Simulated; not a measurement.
# Pb2F6CsK, PBE: a self-consistent calculation at fixed positions

Program: an electronic-structure code (development build), plane waves with its own PAW datasets. The cell is a crystal's, with a point defect. It was generated, and needn't be a real material.

## Input

Lengths are in Å, energies in eV and positions fractional. Keys for the starting density, mixing and convergence are left out.

```yaml
crystal:
  lattice:
    - [4.729264, 0.052602, -4.698704]
    - [0.017786, 4.707837, -0.034816]
    - [4.70833, -0.01703, 4.67777]
  atoms:
    - { symbol: Pb, position: [0.974597, 0.059265, 0.999775] }
    - { symbol: Pb, position: [0.549448, 0.949493, 0.531756] }
    - { symbol: F, position: [0.193232, 0.981629, 0.244465] }
    - { symbol: F, position: [0.73067, 0.035429, 0.739124] }
    - { symbol: F, position: [0.98134, 0.498202, 0.995797] }
    - { symbol: F, position: [0.474133, 0.501159, 0.492533] }
    - { symbol: F, position: [0.261067, 0.996735, 0.717006] }
    - { symbol: F, position: [0.781636, 0.946823, 0.263738] }
    - { symbol: Cs, position: [0.015161, 0.553655, 0.527813] }
    - { symbol: K, position: [0.511182, 0.531292, 0.961641] }
kpoints:
  mp_grid: { grid: [3, 4, 3], shift: [0.5, 0.0, 0.0] }
magnetization:
  spin_polarized: false
scf:
  occupations: { method: fermi_dirac }
  lower_state_search: "off"
hamiltonian:
  pseudopotentials: { kind: paw }
  xc: pbe
basis:
  ecutwfc: 420
```

## Result

- Free energy: -35876.6775 eV per cell, -3587.6677 eV per atom (its zero depends on the PAW datasets)
- Energy extrapolated to zero smearing: -35876.6775 eV per cell
- Valence electrons: 88
- k-points at the start of the run: 19
- Spin: not polarised

Electrons near each atom are the smooth valence density's integral over a sphere (radii in Å: Pb 1.40, F 0.96, Cs 1.40, K 1.40). The spheres may overlap, only waves up to 11 Å⁻¹ are summed, and the values aren't ionic charges.

| Atom | Electrons |
|---|---|
| Pb 1 | 12.07 |
| Pb 2 | 12.30 |
| F 3 | 6.67 |
| F 4 | 6.83 |
| F 5 | 6.72 |
| F 6 | 6.69 |
| F 7 | 6.68 |
| F 8 | 6.71 |
| Cs 9 | 6.70 |
| K 10 | 7.77 |

Long-wave Fourier components of the smooth valence density, as its integral over the cell times exp(-iG·r), in electrons:

| h k l | d, Å | Re | Im |
|---|---|---|---|
| 1 0 0 | 6.666 | 2.24 | 5.17 |
| 0 0 1 | 6.637 | -1.51 | 5.00 |
| 1 0 1 | 4.719 | 20.5 | -5.27 |
| 0 1 0 | 4.707 | 20.2 | 4.22 |
| 1 0 -1 | 4.688 | 21.5 | 8.25 |
| 1 1 0 | 3.874 | 3.81 | -1.03 |
| 0 1 -1 | 3.849 | -6.44 | -6.34 |
| 0 1 1 | 3.830 | -0.62 | -6.79 |
| 1 -1 0 | 3.817 | 4.06 | 8.91 |
| 1 1 -1 | 3.346 | 12.6 | -3.26 |
| 1 1 1 | 3.345 | 13.9 | -8.91 |
| 2 0 0 | 3.333 | 13.6 | -2.52 |
| 1 -1 1 | 3.320 | 9.55 | -8.24 |
| 0 0 2 | 3.318 | 13.0 | -3.36 |

This state isn't known to be the ground state.
